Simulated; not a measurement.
# SiGa2Ho3Mn3, PBE: a self-consistent calculation at fixed positions

Program: an electronic-structure code (development build), plane waves with its own PAW datasets. The cell is a known structure type with other elements put in, then strained and with its atoms displaced. It was generated, and needn't be a real material.

## Input

Lengths are in Å, energies in eV and positions fractional. Keys for the starting density, mixing and convergence are left out.

```yaml
crystal:
  lattice:
    - [3.350436, 6.228191, -0.030059]
    - [-3.507935, 6.319123, 0.030159]
    - [-0.036717, 3.5e-05, 4.277516]
  atoms:
    - { symbol: Si, position: [0.996425, 0.999427, 0.50029] }
    - { symbol: Ga, position: [0.340794, 0.329101, 0.998869] }
    - { symbol: Ga, position: [0.668754, 0.670747, 0.010834] }
    - { symbol: Ho, position: [0.57601, 0.426239, 0.492302] }
    - { symbol: Ho, position: [0.428532, 0.003269, 0.497602] }
    - { symbol: Ho, position: [0.008959, 0.559535, 0.506647] }
    - { symbol: Mn, position: [0.259197, 0.732664, 0.005855] }
    - { symbol: Mn, position: [0.73962, 0.001883, 0.988827] }
    - { symbol: Mn, position: [0.999762, 0.262811, 0.008895] }
kpoints:
  mp_grid: { grid: [3, 3, 4], shift: [0.5, 0.0, 0.5] }
magnetization:
  spin_polarized: false
scf:
  occupations: { method: fermi_dirac }
  lower_state_search: "off"
hamiltonian:
  pseudopotentials: { kind: paw }
  xc: pbe
basis:
  ecutwfc: 420
```

## Result

- Free energy: -53847.9912 eV per cell, -5983.1101 eV per atom (its zero depends on the PAW datasets)
- Energy extrapolated to zero smearing: -53846.8558 eV per cell
- Valence electrons: 138
- k-points at the start of the run: 18
- Spin: not polarised

Electrons near each atom are the smooth valence density's integral over a sphere (radii in Å: Si 1.40, Ga 1.40, Ho 1.40, Mn 1.40). The spheres may overlap, only waves up to 11 Å⁻¹ are summed, and the values aren't ionic charges.

| Atom | Electrons |
|---|---|
| Si 1 | 3.08 |
| Ga 2 | 12.26 |
| Ga 3 | 12.20 |
| Ho 4 | 18.97 |
| Ho 5 | 18.95 |
| Ho 6 | 18.96 |
| Mn 7 | 14.18 |
| Mn 8 | 14.22 |
| Mn 9 | 14.20 |

Long-wave Fourier components of the smooth valence density, as its integral over the cell times exp(-iG·r), in electrons:

| h k l | d, Å | Re | Im |
|---|---|---|---|
| 1 1 0 | 6.272 | -12.4 | 0.93 |
| 0 1 0 | 6.082 | -12.5 | -2.09 |
| 1 0 0 | 5.952 | -11.8 | -0.12 |
| 0 0 1 | 4.277 | 6.94 | -1.30 |
| 1 2 0 | 3.611 | -9.19 | 0.65 |
| 1 1 -1 | 3.534 | 12.9 | 2.24 |
| 1 1 1 | 3.533 | 8.01 | -0.11 |
| 2 1 0 | 3.530 | -7.89 | 0.41 |
| 0 1 1 | 3.524 | 10.4 | 2.39 |
| 1 0 -1 | 3.499 | 10.3 | -0.40 |
| 0 1 -1 | 3.474 | 10.5 | 0.31 |
| 1 0 1 | 3.448 | 9.63 | 1.78 |
| 1 -1 0 | 3.428 | -10.5 | 0.48 |
| 2 2 0 | 3.136 | 13.9 | 1.81 |

This state isn't known to be the ground state.
